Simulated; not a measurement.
# Rb2TiCO5, PBE +U: a self-consistent calculation at fixed positions

Program: an electronic-structure code (development build), plane waves with its own PAW datasets. The cell is a crystal's, with a point defect. It was generated, and needn't be a real material.

## Input

Lengths are in Å, energies in eV and positions fractional. Keys for the starting density, mixing and convergence are left out.

```yaml
crystal:
  lattice:
    - [-0.001006, 3.798316, 0.038942]
    - [5.778183, -1.900652, -0.092129]
    - [1.365177, -0.070648, -6.872413]
  atoms:
    - { symbol: Rb, position: [0.608061, 0.197405, 0.160856] }
    - { symbol: Rb, position: [0.434825, 0.815654, 0.828388] }
    - { symbol: Ti, position: [0.870418, 0.704514, 0.425968], spin: 1.0 }
    - { symbol: C, position: [0.168662, 0.292361, 0.588316] }
    - { symbol: O, position: [0.670123, 0.347228, 0.51879] }
    - { symbol: O, position: [0.321419, 0.662864, 0.451413] }
    - { symbol: O, position: [0.025994, 0.996912, 0.486134] }
    - { symbol: O, position: [0.854363, 0.736074, 0.157641] }
    - { symbol: O, position: [0.080687, 0.256783, 0.83244] }
kpoints:
  mp_grid: { grid: [5, 3, 3], shift: [0.0, 0.0, 0.0] }
magnetization:
  spin_polarized: true
scf:
  occupations: { method: tetrahedron }
hamiltonian:
  pseudopotentials: { kind: paw }
  xc: pbe
  hubbard:
    sites: [{ species: Ti, l: d, u_eff: 3.95 }]
    projectors: all-electron-ortho-atomic
basis:
  ecutwfc: 420
```

## Result

- Free energy: -12116.0959 eV per cell, -1346.2329 eV per atom (its zero depends on the PAW datasets)
- Valence electrons: 64
- k-points at the start of the run: 23
- Spin: collinear
- Total spin moment of the cell: about 0.2 μB

Electrons near each atom are the smooth valence density's integral over a sphere (radii in Å: Rb 1.40, Ti 1.40, C 1.06, O 0.95). The spheres may overlap, only waves up to 11 Å⁻¹ are summed, and the values aren't ionic charges. The spin moments are the program's own, from other spheres that don't overlap.

| Atom | Electrons | Spin moment, μB |
|---|---|---|
| Rb 1 | 7.47 | 0.00 |
| Rb 2 | 7.47 | 0.00 |
| Ti 3 | 12.18 | -0.02 |
| C 4 | 3.06 | -0.01 |
| O 5 | 5.49 | 0.00 |
| O 6 | 5.68 | 0.04 |
| O 7 | 5.59 | 0.00 |
| O 8 | 5.58 | 0.14 |
| O 9 | 5.43 | 0.00 |

Eigenvalues of the Hubbard occupation matrices (spin up; spin down):

- Ti 3 3d: 0.15 0.19 0.22 0.27 0.29; 0.16 0.20 0.23 0.27 0.29

Long-wave Fourier components of the smooth valence density, as its integral over the cell times exp(-iG·r), in electrons:

| h k l | d, Å | Re | Im |
|---|---|---|---|
| 0 0 1 | 6.854 | -15.6 | -4.09 |
| 0 1 0 | 5.653 | 0.22 | 6.60 |
| 0 1 1 | 4.886 | 11.9 | -4.34 |
| 0 1 -1 | 3.975 | -2.07 | -6.78 |
| 1 0 0 | 3.604 | 5.71 | 5.58 |
| 1 -1 0 | 3.596 | 3.53 | -4.69 |
| 0 0 2 | 3.427 | 9.81 | 6.13 |
| 1 -1 -1 | 3.302 | 7.94 | 7.90 |
| 1 0 1 | 3.253 | 4.63 | -2.34 |
| 0 1 2 | 3.243 | -12.6 | 2.42 |
| 1 0 -1 | 3.130 | -16.5 | 0.46 |
| 1 -1 1 | 3.078 | -17.9 | 4.44 |
| 0 2 1 | 2.828 | -11.1 | 3.80 |
| 0 2 0 | 2.826 | -20.5 | -2.29 |

This state isn't known to be the ground state.
